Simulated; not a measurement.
# Te2B4La4, r2SCAN: a self-consistent calculation at fixed positions

Program: an electronic-structure code (development build), plane waves with its own PAW datasets. The cell is a known structure type with other elements put in, at an estimated volume. It was generated, and needn't be a real material.

## Input

Lengths are in Å, energies in eV and positions fractional. Keys for the starting density, mixing and convergence are left out.

```yaml
crystal:
  lattice:
    - [5.663789, 0.0, 0.0]
    - [0.0, 5.663789, 0.0]
    - [0.0, 0.0, 9.723369]
  atoms:
    - { symbol: Te, position: [0.0, 0.5, 0.2184] }
    - { symbol: Te, position: [0.5, 0.0, 0.7816] }
    - { symbol: B, position: [0.2424, 0.5, 0.0501] }
    - { symbol: B, position: [0.5, 0.7576, 0.9499] }
    - { symbol: B, position: [0.7576, 0.5, 0.0501] }
    - { symbol: B, position: [0.5, 0.2424, 0.9499] }
    - { symbol: La, position: [0.0, 0.0, 0.5] }
    - { symbol: La, position: [0.5, 0.5, 0.5] }
    - { symbol: La, position: [0.5, 0.0, 0.2113] }
    - { symbol: La, position: [0.0, 0.5, 0.7887] }
kpoints:
  mp_grid: { grid: [3, 3, 2], shift: [0.0, 0.0, 0.5] }
magnetization:
  spin_polarized: false
scf:
  occupations: { method: gaussian, width: 0.1702 }
  lower_state_search: "off"
hamiltonian:
  pseudopotentials: { kind: paw }
  xc: r2scan
basis:
  ecutwfc: 500
```

## Result

- Free energy: -39666.9178 eV per cell, -3966.6918 eV per atom (its zero depends on the PAW datasets)
- Energy extrapolated to zero smearing: -39666.8319 eV per cell
- Valence electrons: 88
- k-points at the start of the run: 3
- Spin: not polarised

Electrons near each atom are the smooth valence density's integral over a sphere (radii in Å: Te 1.40, B 1.15, La 1.40). The spheres may overlap, only waves up to 11 Å⁻¹ are summed, and the values aren't ionic charges.

| Atom | Electrons |
|---|---|
| Te 1 | 14.26 |
| Te 2 | 14.26 |
| B 3 | 2.45 |
| B 4 | 2.45 |
| B 5 | 2.45 |
| B 6 | 2.45 |
| La 7 | 8.15 |
| La 8 | 8.14 |
| La 9 | 8.10 |
| La 10 | 8.10 |

Long-wave Fourier components of the smooth valence density, as its integral over the cell times exp(-iG·r), in electrons:

| h k l | d, Å | Re | Im |
|---|---|---|---|
| 0 0 1 | 9.723 | 1.65 | 0.00 |
| 0 1 0 | 5.664 | -4.65 | 0.00 |
| 1 0 0 | 5.664 | -4.65 | 0.00 |
| 0 1 1 | 4.894 | -4.10 | 12.6 |
| 0 1 -1 | 4.894 | -4.10 | -12.6 |
| 1 0 1 | 4.894 | -4.10 | -12.6 |
| 1 0 -1 | 4.894 | -4.10 | 12.6 |
| 0 0 2 | 4.862 | -13.9 | 0.00 |
| 1 1 0 | 4.005 | -23.8 | 0.00 |
| 1 -1 0 | 4.005 | -23.8 | 0.00 |
| 1 1 1 | 3.703 | -17.8 | 0.00 |
| 1 1 -1 | 3.703 | -17.8 | 0.00 |
| 1 -1 1 | 3.703 | -17.8 | 0.00 |
| 1 -1 -1 | 3.703 | -17.8 | 0.00 |

This state isn't known to be the ground state.
